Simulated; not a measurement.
# Sn2Er2Al, a composed functional: a self-consistent calculation at fixed positions

Program: an electronic-structure code (development build), plane waves with its own PAW datasets. The cell is a known structure type with other elements put in, at an estimated volume. It was generated, and needn't be a real material.

## Input

Lengths are in Å, energies in eV and positions fractional. Keys for the starting density, mixing and convergence are left out.

```yaml
crystal:
  lattice:
    - [0.0, 0.0, 4.238038]
    - [4.505887, -3.021359, 2.119019]
    - [4.505887, 3.021359, -2.119019]
  atoms:
    - { symbol: Sn, position: [0.79, 0.71, 0.29] }
    - { symbol: Sn, position: [0.21, 0.29, 0.71] }
    - { symbol: Er, position: [0.5, 0.71218, 0.71218] }
    - { symbol: Er, position: [0.5, 0.28782, 0.28782] }
    - { symbol: Al, position: [0.0, 0.0, 0.0] }
kpoints:
  mp_grid: { grid: [5, 4, 4], shift: [0.0, 0.0, 0.0] }
magnetization:
  spin_polarized: false
scf:
  occupations: { method: methfessel_paxton, width: 0.0339 }
  lower_state_search: "off"
hamiltonian:
  pseudopotentials: { kind: paw }
  xc: { exchange: { slater: 0.54, rpw86: 0.46 }, correlation: pbesol }
basis:
  ecutwfc: 420
```

## Result

- Free energy: -36353.8342 eV per cell, -7270.7668 eV per atom (its zero depends on the PAW datasets)
- Energy extrapolated to zero smearing: -36353.8352 eV per cell
- Valence electrons: 75
- k-points at the start of the run: 27
- Spin: not polarised

Electrons near each atom are the smooth valence density's integral over a sphere (radii in Å: Sn 1.40, Er 1.40, Al 1.40). The spheres may overlap, only waves up to 11 Å⁻¹ are summed, and the values aren't ionic charges.

| Atom | Electrons |
|---|---|
| Sn 1 | 12.63 |
| Sn 2 | 12.63 |
| Er 3 | 20.06 |
| Er 4 | 20.06 |
| Al 5 | 2.07 |

Long-wave Fourier components of the smooth valence density, as its integral over the cell times exp(-iG·r), in electrons:

| h k l | d, Å | Re | Im |
|---|---|---|---|
| 0 0 1 | 5.019 | -12.6 | 0.00 |
| 0 1 0 | 5.019 | -12.6 | 0.00 |
| 0 1 1 | 4.506 | -8.82 | 0.00 |
| 1 0 -1 | 3.835 | -10.7 | 0.00 |
| 1 1 0 | 3.835 | -10.7 | 0.00 |
| 1 0 0 | 3.470 | -26.2 | 0.00 |
| 1 1 -1 | 3.470 | -26.2 | 0.00 |
| 0 1 -1 | 3.021 | 15.2 | 0.00 |
| 1 0 -2 | 2.749 | 28.4 | 0.00 |
| 1 1 1 | 2.749 | 28.4 | 0.00 |
| 1 2 0 | 2.749 | 28.4 | 0.00 |
| 1 -1 -1 | 2.749 | 28.4 | 0.00 |
| 0 1 2 | 2.690 | 14.2 | 0.00 |
| 0 2 1 | 2.690 | 14.2 | 0.00 |

This state isn't known to be the ground state.
